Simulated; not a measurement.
# Cs4Te2H4, PBEsol: a self-consistent calculation at fixed positions

Program: an electronic-structure code (development build), plane waves with its own PAW datasets. The cell is a known structure type with other elements put in, at an estimated volume. It was generated, and needn't be a real material.

## Input

Lengths are in Å, energies in eV and positions fractional. Keys for the starting density, mixing and convergence are left out.

```yaml
crystal:
  lattice:
    - [0.0, 0.0, 6.613614]
    - [6.970786, -3.677771, 3.306807]
    - [6.970786, 3.677771, -3.306807]
  atoms:
    - { symbol: Cs, position: [0.34, 0.0129, 0.6929] }
    - { symbol: Cs, position: [0.66, 0.9871, 0.3071] }
    - { symbol: Cs, position: [0.16, 0.6929, 0.0129] }
    - { symbol: Cs, position: [0.84, 0.3071, 0.9871] }
    - { symbol: Te, position: [0.25, 0.5, 0.5] }
    - { symbol: Te, position: [0.75, 0.5, 0.5] }
    - { symbol: H, position: [0.3252, 0.773, 0.4234] }
    - { symbol: H, position: [0.6748, 0.227, 0.5766] }
    - { symbol: H, position: [0.1748, 0.4234, 0.773] }
    - { symbol: H, position: [0.8252, 0.5766, 0.227] }
kpoints:
  mp_grid: { grid: [4, 3, 3], shift: [0.0, 0.5, 0.5] }
magnetization:
  spin_polarized: false
scf:
  occupations: { method: cold, width: 0.0308 }
  lower_state_search: "off"
hamiltonian:
  pseudopotentials: { kind: paw }
  xc: pbesol
basis:
  ecutwfc: 420
```

## Result

- Free energy: -36206.6545 eV per cell, -3620.6655 eV per atom (its zero depends on the PAW datasets)
- Energy extrapolated to zero smearing: -36206.6546 eV per cell
- Valence electrons: 72
- k-points at the start of the run: 14
- Spin: not polarised

Electrons near each atom are the smooth valence density's integral over a sphere (radii in Å: Cs 1.40, Te 1.40, H 0.66). The spheres may overlap, only waves up to 11 Å⁻¹ are summed, and the values aren't ionic charges.

| Atom | Electrons |
|---|---|
| Cs 1 | 6.68 |
| Cs 2 | 6.68 |
| Cs 3 | 6.68 |
| Cs 4 | 6.68 |
| Te 5 | 13.97 |
| Te 6 | 13.97 |
| H 7 | 0.52 |
| H 8 | 0.52 |
| H 9 | 0.52 |
| H 10 | 0.52 |

Long-wave Fourier components of the smooth valence density, as its integral over the cell times exp(-iG·r), in electrons:

| h k l | d, Å | Re | Im |
|---|---|---|---|
| 0 1 1 | 6.971 | 22.3 | 0.00 |
| 0 1 0 | 6.506 | -21.0 | 0.00 |
| 0 0 1 | 6.506 | -21.0 | 0.00 |
| 1 1 1 | 4.019 | 12.0 | 0.00 |
| 1 2 0 | 4.019 | -12.0 | 0.00 |
| 1 -1 -1 | 4.019 | -12.0 | 0.00 |
| 1 0 -2 | 4.019 | 12.0 | 0.00 |
| 0 2 1 | 3.929 | -31.5 | 0.00 |
| 0 1 2 | 3.929 | -31.5 | 0.00 |
| 0 1 -1 | 3.678 | 12.3 | 0.00 |
| 0 2 2 | 3.485 | 4.86 | 0.00 |
| 2 1 -1 | 3.307 | -2.84 | 0.00 |
| 0 2 0 | 3.253 | 20.8 | 0.00 |
| 0 0 2 | 3.253 | 20.8 | 0.00 |

This state isn't known to be the ground state.
